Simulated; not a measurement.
# PbCa2, r2SCAN: a self-consistent calculation at fixed positions

Program: an electronic-structure code (development build), plane waves with its own PAW datasets. The cell is a known structure type with other elements put in, then strained and with its atoms displaced. It was generated, and needn't be a real material.

## Input

Lengths are in Å, energies in eV and positions fractional. Keys for the starting density, mixing and convergence are left out.

```yaml
crystal:
  lattice:
    - [3.982905, -0.002184, -0.031112]
    - [-1.993344, 3.316444, 0.015193]
    - [-0.047654, -0.000642, 6.039996]
  atoms:
    - { symbol: Pb, position: [0.931837, 0.956125, 0.983673] }
    - { symbol: Ca, position: [0.267041, 0.585922, 0.237144] }
    - { symbol: Ca, position: [0.565672, 0.310558, 0.653607] }
kpoints:
  mp_grid: { grid: [5, 5, 3], shift: [0.0, 0.0, 0.0] }
magnetization:
  spin_polarized: false
scf:
  occupations: { method: fermi_dirac, width: 0.1483 }
  lower_state_search: "off"
hamiltonian:
  pseudopotentials: { kind: paw }
  xc: r2scan
basis:
  ecutwfc: 500
```

## Result

- Free energy: -15562.9758 eV per cell, -5187.6586 eV per atom (its zero depends on the PAW datasets)
- Energy extrapolated to zero smearing: -15562.8881 eV per cell
- Valence electrons: 34
- k-points at the start of the run: 38
- Spin: not polarised

Electrons near each atom are the smooth valence density's integral over a sphere (radii in Å: Pb 1.40, Ca 1.40). The spheres may overlap, only waves up to 11 Å⁻¹ are summed, and the values aren't ionic charges.

| Atom | Electrons |
|---|---|
| Pb 1 | 12.40 |
| Ca 2 | 8.75 |
| Ca 3 | 8.53 |

Long-wave Fourier components of the smooth valence density, as the integral over the cell of the density times exp(-iG·r), in electrons:

| h k l | d, Å | Re | Im |
|---|---|---|---|
| 0 0 1 | 6.039 | 7.78 | -0.25 |
| 1 -1 0 | 3.416 | 5.70 | 0.77 |
| 1 0 0 | 3.412 | 1.54 | -0.10 |
| 0 1 0 | 3.315 | 0.67 | -0.20 |
| 0 0 2 | 3.020 | -0.23 | -4.67 |
| 1 -1 -1 | 2.990 | -2.33 | 1.78 |
| 1 0 -1 | 2.988 | 17.2 | 4.24 |
| 1 -1 1 | 2.956 | 16.5 | 7.54 |
| 1 0 1 | 2.954 | 1.79 | -1.64 |
| 0 1 -1 | 2.906 | 0.81 | 1.34 |
| 0 1 1 | 2.906 | 14.3 | 8.67 |
| 1 -1 -2 | 2.277 | 10.4 | -3.03 |
| 1 0 -2 | 2.277 | 5.88 | 1.03 |
| 1 -1 2 | 2.248 | 3.17 | -0.20 |

This state isn't known to be the ground state.
